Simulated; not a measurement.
# GeS4SrLi2, LDA: a self-consistent calculation at fixed positions

Program: an electronic-structure code (development build), plane waves with its own PAW datasets. The cell matches entry 1550651 of the Crystallography Open Database, at 0.984 times its volume per atom.

## Input

Lengths are in Å, energies in eV and positions fractional. Keys for the starting density, mixing and convergence are left out.

```yaml
crystal:
  lattice:
    - [-3.252972, 3.252972, 3.85414]
    - [3.252972, -3.252972, 3.85414]
    - [3.252972, 3.252972, -3.85414]
  atoms:
    - { symbol: Ge, position: [0.5, 0.5, 0.0] }
    - { symbol: S, position: [0.14205, 0.53335, 0.0] }
    - { symbol: S, position: [0.46665, 0.46665, 0.6087] }
    - { symbol: S, position: [0.53335, 0.14205, 0.0] }
    - { symbol: S, position: [0.85795, 0.85795, 0.3913] }
    - { symbol: Sr, position: [0.0, 0.0, 0.0] }
    - { symbol: Li, position: [0.75, 0.25, 0.5] }
    - { symbol: Li, position: [0.25, 0.75, 0.5] }
kpoints:
  mp_grid: { grid: [4, 4, 4], shift: [0.0, 0.0, 0.0] }
magnetization:
  spin_polarized: false
scf:
  occupations: { method: methfessel_paxton, width: 0.0336 }
  lower_state_search: "off"
hamiltonian:
  pseudopotentials: { kind: paw }
  xc: lda
basis:
  ecutwfc: 420
```

## Result

- Free energy: -11551.8449 eV per cell, -1443.9806 eV per atom (its zero depends on the PAW datasets)
- Energy extrapolated to zero smearing: -11551.8449 eV per cell
- Valence electrons: 54
- k-points at the start of the run: 13
- Spin: not polarised

Electrons near each atom are the smooth valence density's integral over a sphere (radii in Å: Ge 1.40, S 1.32, Sr 1.40, Li 1.40). The spheres may overlap, only waves up to 11 Å⁻¹ are summed, and the values aren't ionic charges.

| Atom | Electrons |
|---|---|
| Ge 1 | 13.54 |
| S 2 | 5.40 |
| S 3 | 5.40 |
| S 4 | 5.40 |
| S 5 | 5.40 |
| Sr 6 | 8.01 |
| Li 7 | 2.87 |
| Li 8 | 2.87 |

Long-wave Fourier components of the smooth valence density, as its integral over the cell times exp(-iG·r), in electrons:

| h k l | d, Å | Re | Im |
|---|---|---|---|
| 0 1 0 | 4.972 | -7.88 | 0.00 |
| 0 1 -1 | 4.972 | -7.88 | 0.00 |
| 1 0 0 | 4.972 | -7.88 | 0.00 |
| 1 0 -1 | 4.972 | -7.88 | 0.00 |
| 1 -1 0 | 4.600 | 15.7 | 0.00 |
| 0 0 1 | 4.600 | 15.7 | 0.00 |
| 1 1 -1 | 3.854 | 5.76 | 0.00 |
| 1 -1 -1 | 3.253 | 9.50 | 0.00 |
| 1 -1 1 | 3.253 | 9.50 | 0.00 |
| 0 2 -1 | 2.954 | 17.2 | -8.25 |
| 1 1 0 | 2.954 | 17.2 | 8.25 |
| 2 0 -1 | 2.954 | 17.2 | -8.25 |
| 1 1 -2 | 2.954 | 17.2 | 8.25 |
| 0 1 1 | 2.722 | -3.76 | -4.58 |

This state isn't known to be the ground state.
